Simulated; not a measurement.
# AuHg2Cl6, r2SCAN: a self-consistent calculation at fixed positions

Program: an electronic-structure code (development build), plane waves with its own PAW datasets. The cell is a known structure type with other elements put in, then strained and with its atoms displaced. It was generated, and needn't be a real material.

## Input

Lengths are in Å, energies in eV and positions fractional. Keys for the starting density, mixing and convergence are left out.

```yaml
crystal:
  lattice:
    - [0.176668, 4.844653, 4.875947]
    - [4.893804, 0.133484, 4.919131]
    - [5.113716, 5.107749, -0.086428]
  atoms:
    - { symbol: Au, position: [0.004339, 0.994449, 0.003519] }
    - { symbol: Hg, position: [0.258387, 0.246944, 0.242679] }
    - { symbol: Hg, position: [0.751121, 0.748587, 0.746623] }
    - { symbol: Cl, position: [0.76576, 0.23188, 0.234933] }
    - { symbol: Cl, position: [0.230796, 0.771092, 0.240825] }
    - { symbol: Cl, position: [0.236556, 0.764621, 0.761643] }
    - { symbol: Cl, position: [0.764993, 0.22816, 0.771013] }
    - { symbol: Cl, position: [0.233506, 0.233175, 0.766602] }
    - { symbol: Cl, position: [0.764569, 0.772304, 0.232121] }
kpoints:
  mp_grid: { grid: [4, 3, 3], shift: [0.5, 0.5, 0.0] }
magnetization:
  spin_polarized: false
scf:
  occupations: { method: fermi_dirac }
  lower_state_search: "off"
hamiltonian:
  pseudopotentials: { kind: paw }
  xc: r2scan
basis:
  ecutwfc: 500
```

## Result

- Free energy: -47321.7083 eV per cell, -5257.9676 eV per atom (its zero depends on the PAW datasets)
- Energy extrapolated to zero smearing: -47321.5927 eV per cell
- Valence electrons: 101
- k-points at the start of the run: 18
- Spin: not polarised

Electrons near each atom are the smooth valence density's integral over a sphere (radii in Å: Au 1.40, Hg 1.40, Cl 1.28). The spheres may overlap, only waves up to 11 Å⁻¹ are summed, and the values aren't ionic charges.

| Atom | Electrons |
|---|---|
| Au 1 | 18.21 |
| Hg 2 | 18.34 |
| Hg 3 | 18.34 |
| Cl 4 | 6.19 |
| Cl 5 | 6.21 |
| Cl 6 | 6.18 |
| Cl 7 | 6.19 |
| Cl 8 | 6.18 |
| Cl 9 | 6.20 |

Long-wave Fourier components of the smooth valence density, as its integral over the cell times exp(-iG·r), in electrons:

| h k l | d, Å | Re | Im |
|---|---|---|---|
| 0 0 1 | 5.901 | 20.1 | -0.36 |
| 1 1 1 | 5.766 | 19.6 | -0.24 |
| 0 1 0 | 5.559 | 20.3 | 0.54 |
| 1 0 0 | 5.494 | 18.6 | -0.39 |
| 1 1 0 | 4.939 | -6.62 | 0.96 |
| 0 1 1 | 4.903 | -6.71 | -2.11 |
| 1 0 1 | 4.896 | -6.71 | -0.49 |
| 1 1 2 | 3.613 | 33.1 | 1.24 |
| 0 1 -1 | 3.523 | 32.9 | 0.05 |
| 1 0 -1 | 3.492 | 32.6 | -1.28 |
| 1 2 1 | 3.467 | 32.6 | 0.98 |
| 2 1 1 | 3.433 | 32.3 | -0.73 |
| 1 -1 0 | 3.333 | 31.8 | -1.72 |
| 1 0 2 | 3.047 | 10.9 | -0.67 |

This state isn't known to be the ground state.
